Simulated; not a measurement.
# Ge2Ti2GdY, PBEsol: a self-consistent calculation at fixed positions

Program: an electronic-structure code (development build), plane waves with its own PAW datasets. The cell is a crystal's, with a point defect. It was generated, and needn't be a real material.

## Input

Lengths are in Å, energies in eV and positions fractional. Keys for the starting density, mixing and convergence are left out.

```yaml
crystal:
  lattice:
    - [0.01545, 4.143214, -0.019874]
    - [4.1327, 0.01545, -0.01285]
    - [2.098286, 2.116778, -7.775127]
  atoms:
    - { symbol: Ge, position: [0.12798, 0.133517, 0.739775] }
    - { symbol: Ge, position: [0.872639, 0.846646, 0.280418] }
    - { symbol: Ti, position: [0.516211, 0.020803, 0.999772] }
    - { symbol: Ti, position: [0.989714, 0.477951, 0.999916] }
    - { symbol: Gd, position: [0.344626, 0.309827, 0.33938] }
    - { symbol: "Y", position: [0.65464, 0.670085, 0.662272] }
kpoints:
  mp_grid: { grid: [5, 5, 3], shift: [0.0, 0.0, 0.5] }
magnetization:
  spin_polarized: false
scf:
  occupations: { method: fermi_dirac }
  lower_state_search: "off"
hamiltonian:
  pseudopotentials: { kind: paw }
  xc: pbesol
basis:
  ecutwfc: 420
```

## Result

- Free energy: -26474.4952 eV per cell, -4412.4159 eV per atom (its zero depends on the PAW datasets)
- Energy extrapolated to zero smearing: -26473.9733 eV per cell
- Valence electrons: 81
- k-points at the start of the run: 38
- Spin: not polarised

Electrons near each atom are the smooth valence density's integral over a sphere (radii in Å: Ge 1.40, Ti 1.40, Gd 1.40, Y 1.40). The spheres may overlap, only waves up to 11 Å⁻¹ are summed, and the values aren't ionic charges.

| Atom | Electrons |
|---|---|
| Ge 1 | 13.06 |
| Ge 2 | 13.02 |
| Ti 3 | 10.74 |
| Ti 4 | 10.75 |
| Gd 5 | 15.89 |
| Y 6 | 8.89 |

Long-wave Fourier components of the smooth valence density, as its integral over the cell times exp(-iG·r), in electrons:

| h k l | d, Å | Re | Im |
|---|---|---|---|
| 0 0 1 | 7.758 | 4.93 | -5.40 |
| 1 0 1 | 4.012 | 5.89 | 6.06 |
| 0 1 1 | 3.999 | 4.53 | 1.96 |
| 1 0 0 | 3.993 | 4.38 | -3.51 |
| 0 1 0 | 3.987 | 5.73 | -7.47 |
| 0 0 2 | 3.879 | -12.5 | 8.20 |
| 1 0 2 | 3.249 | -0.51 | 2.62 |
| 0 1 2 | 3.238 | 0.61 | -0.05 |
| 0 1 -1 | 3.219 | -0.66 | -2.48 |
| 1 0 -1 | 3.219 | 0.55 | 0.21 |
| 1 1 1 | 2.937 | 20.7 | 0.94 |
| 1 -1 0 | 2.915 | 19.9 | -2.63 |
| 1 1 2 | 2.757 | -23.0 | -4.30 |
| 1 1 0 | 2.736 | -23.0 | 3.86 |

This state isn't known to be the ground state.
